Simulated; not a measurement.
# Br8Na4Ti2, r2SCAN: a self-consistent calculation at fixed positions

Program: an electronic-structure code (development build), plane waves with its own PAW datasets. The cell is a known structure type with other elements put in, then strained and with its atoms displaced. It was generated, and needn't be a real material.

## Input

Lengths are in Å, energies in eV and positions fractional. Keys for the starting density, mixing and convergence are left out.

```yaml
crystal:
  lattice:
    - [7.396672, -0.212291, -0.073991]
    - [-0.366631, 12.509517, 0.271351]
    - [-0.041099, 0.087274, 3.997005]
  atoms:
    - { symbol: Br, position: [0.250763, 0.556015, 0.046782] }
    - { symbol: Br, position: [0.767815, 0.466815, 0.999568] }
    - { symbol: Br, position: [0.733424, 0.931154, 0.971625] }
    - { symbol: Br, position: [0.273784, 0.046881, 0.009869] }
    - { symbol: Br, position: [0.150196, 0.315094, 0.484027] }
    - { symbol: Br, position: [0.886837, 0.699591, 0.48537] }
    - { symbol: Br, position: [0.626726, 0.199649, 0.466006] }
    - { symbol: Br, position: [0.379101, 0.798179, 0.489369] }
    - { symbol: Na, position: [0.386008, 0.312061, 0.000959] }
    - { symbol: Na, position: [0.577326, 0.672407, 0.99767] }
    - { symbol: Na, position: [0.918567, 0.176087, 0.004156] }
    - { symbol: Na, position: [0.073105, 0.820311, 0.959231] }
    - { symbol: Ti, position: [0.006616, 0.503125, 0.46045] }
    - { symbol: Ti, position: [0.515395, 0.978413, 0.527562] }
kpoints:
  mp_grid: { grid: [3, 2, 5], shift: [0.5, 0.0, 0.0] }
magnetization:
  spin_polarized: false
scf:
  occupations: { method: fermi_dirac }
  lower_state_search: "off"
hamiltonian:
  pseudopotentials: { kind: paw }
  xc: r2scan
basis:
  ecutwfc: 500
```

## Result

- Free energy: -33325.1877 eV per cell, -2380.3705 eV per atom (its zero depends on the PAW datasets)
- Energy extrapolated to zero smearing: -33324.9279 eV per cell
- Valence electrons: 116
- k-points at the start of the run: 16
- Spin: not polarised

Electrons near each atom are the smooth valence density's integral over a sphere (radii in Å: Br 1.40, Na 1.40, Ti 1.40). The spheres may overlap, only waves up to 11 Å⁻¹ are summed, and the values aren't ionic charges.

| Atom | Electrons |
|---|---|
| Br 1 | 6.19 |
| Br 2 | 6.17 |
| Br 3 | 6.20 |
| Br 4 | 6.12 |
| Br 5 | 6.20 |
| Br 6 | 6.19 |
| Br 7 | 6.14 |
| Br 8 | 6.22 |
| Na 9 | 8.28 |
| Na 10 | 8.23 |
| Na 11 | 8.16 |
| Na 12 | 8.24 |
| Ti 13 | 10.72 |
| Ti 14 | 10.75 |

Long-wave Fourier components of the smooth valence density, as its integral over the cell times exp(-iG·r), in electrons:

| h k l | d, Å | Re | Im |
|---|---|---|---|
| 0 1 0 | 12.485 | -0.89 | 3.53 |
| 1 0 0 | 7.386 | -0.29 | -1.40 |
| 1 -1 0 | 6.523 | -13.5 | 3.06 |
| 0 2 0 | 6.243 | 0.17 | 1.57 |
| 1 1 0 | 6.203 | -18.5 | 1.41 |
| 1 -2 0 | 4.909 | -8.85 | 3.09 |
| 1 2 0 | 4.639 | 9.24 | 0.62 |
| 0 3 0 | 4.162 | -2.09 | 6.57 |
| 0 0 1 | 3.994 | 11.9 | -1.72 |
| 0 1 1 | 3.852 | -2.38 | 4.85 |
| 0 1 -1 | 3.758 | 2.98 | -6.62 |
| 1 -3 0 | 3.718 | -29.8 | 1.71 |
| 2 0 0 | 3.693 | 13.4 | 0.71 |
| 2 -1 0 | 3.598 | -7.15 | -6.27 |

This state isn't known to be the ground state.
